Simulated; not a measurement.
# SeSm3, r2SCAN: a self-consistent calculation at fixed positions

Program: an electronic-structure code (development build), plane waves with its own PAW datasets. The system is an isolated atom, molecule or cluster in a periodic box.

## Input

Lengths are in Å, energies in eV and positions fractional. Keys for the starting density, mixing and convergence are left out.

```yaml
crystal:
  lattice:
    - [13.710397, 0.0, 0.0]
    - [0.0, 13.710397, 0.0]
    - [0.0, 0.0, 13.710397]
  atoms:
    - { symbol: Se, position: [0.5, 0.5, 0.5] }
    - { symbol: Sm, position: [0.345303959, 0.635072346, 0.449648698] }
    - { symbol: Sm, position: [0.5, 0.385946071, 0.318859164] }
    - { symbol: Sm, position: [0.654696041, 0.635072346, 0.449648698] }
kpoints:
  mp_grid: { grid: [1, 1, 1], shift: [0.0, 0.0, 0.0] }
magnetization:
  spin_polarized: false
scf:
  occupations: { method: fermi_dirac, width: 0.0149 }
hamiltonian:
  pseudopotentials: { kind: paw }
  xc: r2scan
basis:
  ecutwfc: 500
```

## Result

- Free energy: -30233.6140 eV per cell, -7558.4035 eV per atom (its zero depends on the PAW datasets)
- Energy extrapolated to zero smearing: -30233.6021 eV per cell
- Valence electrons: 64
- k-points at the start of the run: 1
- Spin: not polarised

Electrons near each atom are the smooth valence density's integral over a sphere (radii in Å: Se 1.40, Sm 1.40). The spheres may overlap, only waves up to 11 Å⁻¹ are summed, and the values aren't ionic charges.

| Atom | Electrons |
|---|---|
| Se 1 | 15.08 |
| Sm 2 | 13.66 |
| Sm 3 | 13.63 |
| Sm 4 | 13.66 |

Long-wave Fourier components of the smooth valence density, as its integral over the cell times exp(-iG·r), in electrons:

| h k l | d, Å | Re | Im |
|---|---|---|---|
| 0 0 1 | 13.710 | -51.2 | -23.4 |
| 0 1 0 | 13.710 | -47.6 | 12.8 |
| 1 0 0 | 13.710 | -48.5 | 0.00 |
| 0 1 1 | 9.695 | 36.7 | -0.64 |
| 0 1 -1 | 9.695 | 40.4 | -32.9 |
| 1 0 1 | 9.695 | 37.5 | 18.5 |
| 1 0 -1 | 9.695 | 37.5 | -18.5 |
| 1 1 0 | 9.695 | 37.6 | -2.90 |
| 1 -1 0 | 9.695 | 37.6 | 2.90 |
| 1 1 1 | 7.916 | -25.2 | -5.46 |
| 1 1 -1 | 7.916 | -34.3 | 20.5 |
| 1 -1 1 | 7.916 | -34.3 | -20.5 |
| 1 -1 -1 | 7.916 | -25.2 | 5.46 |
| 0 0 2 | 6.855 | 28.0 | 26.6 |

This state isn't known to be the ground state.
